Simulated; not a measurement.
# S2CuPd, PBE: a self-consistent calculation at fixed positions

Program: an electronic-structure code (development build), plane waves with its own PAW datasets. The cell is a known structure type with other elements put in, then strained and with its atoms displaced. It was generated, and needn't be a real material.

## Input

Lengths are in Å, energies in eV and positions fractional. Keys for the starting density, mixing and convergence are left out.

```yaml
crystal:
  lattice:
    - [1.837345, 3.176163, -0.001298]
    - [-1.845236, 3.180719, 0.002319]
    - [-0.005909, 0.000963, 5.995789]
  atoms:
    - { symbol: S, position: [0.35461, 0.355809, 0.768242] }
    - { symbol: S, position: [0.696671, 0.67599, 0.270932] }
    - { symbol: Cu, position: [0.31661, 0.353652, 0.41581] }
    - { symbol: Pd, position: [0.032909, 0.983491, 0.030193] }
kpoints:
  mp_grid: { grid: [6, 6, 3], shift: [0.5, 0.0, 0.0] }
magnetization:
  spin_polarized: false
scf:
  occupations: { method: fermi_dirac }
  lower_state_search: "off"
hamiltonian:
  pseudopotentials: { kind: paw }
  xc: pbe
basis:
  ecutwfc: 420
```

## Result

- Free energy: -15402.2201 eV per cell, -3850.5550 eV per atom (its zero depends on the PAW datasets)
- Energy extrapolated to zero smearing: -15402.1710 eV per cell
- Valence electrons: 49
- k-points at the start of the run: 54
- Spin: not polarised

Electrons near each atom are the smooth valence density's integral over a sphere (radii in Å: S 1.32, Cu 1.40, Pd 1.40). The spheres may overlap, only waves up to 11 Å⁻¹ are summed, and the values aren't ionic charges.

| Atom | Electrons |
|---|---|
| S 1 | 5.28 |
| S 2 | 5.50 |
| Cu 3 | 18.94 |
| Pd 4 | 17.14 |

Long-wave Fourier components of the smooth valence density, as its integral over the cell times exp(-iG·r), in electrons:

| h k l | d, Å | Re | Im |
|---|---|---|---|
| 0 0 1 | 5.996 | 0.40 | -11.8 |
| 0 1 0 | 3.190 | 0.00 | -10.3 |
| 1 0 0 | 3.183 | 3.17 | -15.6 |
| 1 1 0 | 3.178 | 2.21 | 12.5 |
| 0 0 2 | 2.998 | 12.9 | 9.60 |
| 0 1 1 | 2.818 | 16.5 | 12.2 |
| 0 1 -1 | 2.814 | 19.7 | 8.46 |
| 1 0 -1 | 2.813 | 18.4 | 8.19 |
| 1 0 1 | 2.810 | 12.4 | 8.61 |
| 1 1 1 | 2.809 | 18.9 | -8.91 |
| 1 1 -1 | 2.808 | 14.5 | -13.7 |
| 0 1 2 | 2.187 | 13.9 | -13.9 |
| 1 0 -2 | 2.184 | -2.68 | 0.37 |
| 0 1 -2 | 2.183 | -3.35 | 5.77 |

This state isn't known to be the ground state.
